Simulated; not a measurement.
# Tb3Pd3Mg3, r2SCAN: a self-consistent calculation at fixed positions

Program: an electronic-structure code (development build), plane waves with its own PAW datasets. The cell is a known structure type with other elements put in, at an estimated volume. It was generated, and needn't be a real material.

## Input

Lengths are in Å, energies in eV and positions fractional. Keys for the starting density, mixing and convergence are left out.

```yaml
crystal:
  lattice:
    - [3.81527, 6.608239, 0.0]
    - [-3.81527, 6.608239, 0.0]
    - [0.0, 0.0, 4.080991]
  atoms:
    - { symbol: Tb, position: [0.58362, 0.41638, 0.5] }
    - { symbol: Tb, position: [0.41638, 0.0, 0.5] }
    - { symbol: Tb, position: [0.0, 0.58362, 0.5] }
    - { symbol: Pd, position: [0.0, 0.0, 0.5] }
    - { symbol: Mg, position: [0.2375, 0.7625, 0.0] }
    - { symbol: Mg, position: [0.7625, 0.0, 0.0] }
    - { symbol: Mg, position: [0.0, 0.2375, 0.0] }
    - { symbol: Pd, position: [0.3333, 0.3334, 0.0] }
    - { symbol: Pd, position: [0.6667, 0.6666, 0.0] }
kpoints:
  mp_grid: { grid: [3, 3, 5], shift: [0.0, 0.0, 0.0] }
magnetization:
  spin_polarized: false
scf:
  occupations: { method: fermi_dirac }
  lower_state_search: standard
hamiltonian:
  pseudopotentials: { kind: paw }
  xc: r2scan
basis:
  ecutwfc: 500
```

## Result

- Free energy: -56596.3763 eV per cell, -6288.4863 eV per atom (its zero depends on the PAW datasets)
- Energy extrapolated to zero smearing: -56596.0919 eV per cell
- Valence electrons: 141
- k-points at the start of the run: 23 (the crystal's symmetry wasn't imposed)
- Spin: not polarised

Electrons near each atom are the smooth valence density's integral over a sphere (radii in Å: Tb 1.40, Pd 1.40, Mg 1.40). The spheres may overlap, only waves up to 11 Å⁻¹ are summed, and the values aren't ionic charges.

| Atom | Electrons |
|---|---|
| Tb 1 | 16.73 |
| Tb 2 | 16.73 |
| Tb 3 | 16.73 |
| Pd 4 | 17.39 |
| Mg 5 | 8.99 |
| Mg 6 | 8.99 |
| Mg 7 | 8.99 |
| Pd 8 | 17.32 |
| Pd 9 | 17.32 |

Long-wave Fourier components of the smooth valence density, as its integral over the cell times exp(-iG·r), in electrons:

| h k l | d, Å | Re | Im |
|---|---|---|---|
| 0 1 0 | 6.608 | -1.70 | 0.00 |
| 1 0 0 | 6.608 | -1.68 | -0.01 |
| 1 1 0 | 6.608 | -1.68 | -0.01 |
| 0 0 1 | 4.081 | -3.81 | 0.00 |
| 1 -1 0 | 3.815 | 17.9 | -10.9 |
| 1 2 0 | 3.815 | 17.9 | -10.9 |
| 2 1 0 | 3.815 | 17.9 | 10.9 |
| 0 1 1 | 3.472 | -7.94 | 0.00 |
| 0 1 -1 | 3.472 | -7.93 | 0.00 |
| 1 0 1 | 3.472 | -7.92 | 0.00 |
| 1 0 -1 | 3.472 | -7.92 | -0.01 |
| 1 1 1 | 3.472 | -7.92 | -0.01 |
| 1 1 -1 | 3.472 | -7.92 | 0.00 |
| 0 2 0 | 3.304 | 17.5 | 0.00 |

This state isn't known to be the ground state.
